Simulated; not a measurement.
# Al6Ni4La2, PBE: a self-consistent calculation at fixed positions

Program: an electronic-structure code (development build), plane waves with its own PAW datasets. The cell is strained, with displaced atoms. It was generated, and needn't be a real material.

## Input

Lengths are in Å, energies in eV and positions fractional. Keys for the starting density, mixing and convergence are left out.

```yaml
crystal:
  lattice:
    - [5.192606, 3.921916, -0.049891]
    - [5.212453, -3.947688, 0.049903]
    - [-6.0e-06, 0.065443, -5.17497]
  atoms:
    - { symbol: Al, position: [0.512487, 0.915294, 0.735976] }
    - { symbol: Al, position: [0.538849, 0.109843, 0.21528] }
    - { symbol: Al, position: [0.915483, 0.448263, 0.271721] }
    - { symbol: Al, position: [0.076219, 0.512576, 0.742821] }
    - { symbol: Ni, position: [0.194268, 0.191331, 0.969141] }
    - { symbol: Ni, position: [0.797879, 0.798966, 0.482876] }
    - { symbol: Ni, position: [0.826269, 0.796926, 0.007166] }
    - { symbol: Ni, position: [0.19919, 0.196481, 0.499267] }
    - { symbol: Al, position: [0.056693, 0.920057, 0.74199] }
    - { symbol: Al, position: [0.957483, 0.02175, 0.247816] }
    - { symbol: La, position: [0.672665, 0.337805, 0.755054] }
    - { symbol: La, position: [0.328151, 0.635055, 0.240407] }
kpoints:
  mp_grid: { grid: [3, 3, 4], shift: [0.5, 0.5, 0.0] }
magnetization:
  spin_polarized: false
scf:
  occupations: { method: fermi_dirac }
  lower_state_search: "off"
hamiltonian:
  pseudopotentials: { kind: paw }
  xc: pbe
basis:
  ecutwfc: 420
```

## Result

- Free energy: -39090.5962 eV per cell, -3257.5497 eV per atom (its zero depends on the PAW datasets)
- Energy extrapolated to zero smearing: -39090.4972 eV per cell
- Valence electrons: 112
- k-points at the start of the run: 19
- Spin: not polarised

Electrons near each atom are the smooth valence density's integral over a sphere (radii in Å: Al 1.40, Ni 1.38, La 1.40). The spheres may overlap, only waves up to 11 Å⁻¹ are summed, and the values aren't ionic charges.

| Atom | Electrons |
|---|---|
| Al 1 | 2.28 |
| Al 2 | 2.21 |
| Al 3 | 2.27 |
| Al 4 | 2.38 |
| Ni 5 | 17.82 |
| Ni 6 | 17.97 |
| Ni 7 | 17.97 |
| Ni 8 | 17.82 |
| Al 9 | 2.41 |
| Al 10 | 2.53 |
| La 11 | 8.27 |
| La 12 | 8.22 |

Long-wave Fourier components of the smooth valence density, as its integral over the cell times exp(-iG·r), in electrons:

| h k l | d, Å | Re | Im |
|---|---|---|---|
| 0 1 0 | 6.291 | 14.9 | -0.36 |
| 1 0 0 | 6.261 | 19.4 | -0.17 |
| 1 1 0 | 5.202 | -37.2 | 2.07 |
| 0 0 1 | 5.174 | 0.30 | 0.64 |
| 0 1 -1 | 4.036 | -11.7 | -0.61 |
| 1 0 1 | 4.028 | -1.30 | -0.51 |
| 0 1 1 | 3.957 | 11.9 | 1.50 |
| 1 0 -1 | 3.949 | 5.68 | -0.84 |
| 1 -1 0 | 3.934 | 53.1 | -2.82 |
| 1 1 1 | 3.669 | 7.59 | 1.06 |
| 1 1 -1 | 3.668 | -1.86 | 2.50 |
| 1 2 0 | 3.179 | -51.9 | -1.34 |
| 1 -1 1 | 3.170 | 6.81 | -2.96 |
| 2 1 0 | 3.168 | -49.3 | 1.07 |

This state isn't known to be the ground state.
